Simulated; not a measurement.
# Ga4Zr2, a composed functional: a self-consistent calculation at fixed positions

Program: an electronic-structure code (development build), plane waves with its own PAW datasets. The cell is strained, with displaced atoms. It was generated, and needn't be a real material.

## Input

Lengths are in Å, energies in eV and positions fractional. Keys for the starting density, mixing and convergence are left out.

```yaml
crystal:
  lattice:
    - [0.004842, 3.994229, 0.007894]
    - [6.372882, -1.989298, 0.006093]
    - [-0.006421, -0.008149, -4.109248]
  atoms:
    - { symbol: Ga, position: [0.085918, 0.060482, 0.032836] }
    - { symbol: Ga, position: [0.198365, 0.34971, 0.52015] }
    - { symbol: Ga, position: [0.716261, 0.572378, 0.50264] }
    - { symbol: Ga, position: [0.507212, 0.01247, 0.478047] }
    - { symbol: Zr, position: [0.373079, 0.723009, 0.937138] }
    - { symbol: Zr, position: [0.701946, 0.366897, 0.021089] }
kpoints:
  mp_grid: { grid: [3, 2, 3], shift: [0, 0, 0] }
magnetization:
  spin_polarized: false
scf:
  occupations: { method: gaussian, width: 0.0154 }
hamiltonian:
  pseudopotentials: { kind: paw }
  xc:
    exchange: pbe
    correlation: pbe
    exx: { coeff: 0.49, omega: 0.138 }
basis:
  ecutwfc: 420
```

## Result

The hybrid ran on the mesh above. Its free energy and density were then corrected to a 5×3×5 mesh, by adding the change that a PBE run showed between the two meshes.

- Free energy: -23513.4570 eV per cell, -3918.9095 eV per atom (its zero depends on the PAW datasets)
- Valence electrons: 76
- k-points at the start of the run: 10
- Spin: not polarised

Electrons near each atom are the smooth valence density's integral over a sphere (radii in Å: Ga 1.40, Zr 1.40). The spheres may overlap, only waves up to 11 Å⁻¹ are summed, and the values aren't ionic charges.

| Atom | Electrons |
|---|---|
| Ga 1 | 12.16 |
| Ga 2 | 12.46 |
| Ga 3 | 12.73 |
| Ga 4 | 12.11 |
| Zr 5 | 10.02 |
| Zr 6 | 10.32 |

Long-wave Fourier components of the smooth valence density, as its integral over the cell times exp(-iG·r), in electrons:

| h k l | d, Å | Re | Im |
|---|---|---|---|
| 0 1 0 | 6.375 | -3.26 | -7.19 |
| 0 0 1 | 4.109 | -5.73 | -0.08 |
| 1 0 0 | 3.814 | -7.84 | -2.55 |
| 1 -1 0 | 3.809 | 3.98 | -2.18 |
| 0 1 -1 | 3.459 | 11.3 | 5.73 |
| 0 1 1 | 3.449 | 4.86 | -1.99 |
| 0 2 0 | 3.188 | 12.5 | -2.18 |
| 1 1 0 | 2.914 | -4.43 | -17.7 |
| 1 -2 0 | 2.907 | -6.70 | 8.42 |
| 1 0 -1 | 2.802 | 7.89 | -2.27 |
| 1 -1 -1 | 2.797 | 4.50 | -1.26 |
| 1 -1 1 | 2.789 | -2.40 | -2.60 |
| 1 0 1 | 2.789 | 12.3 | -4.81 |
| 0 2 -1 | 2.522 | -8.12 | 1.63 |

This state isn't known to be the ground state.
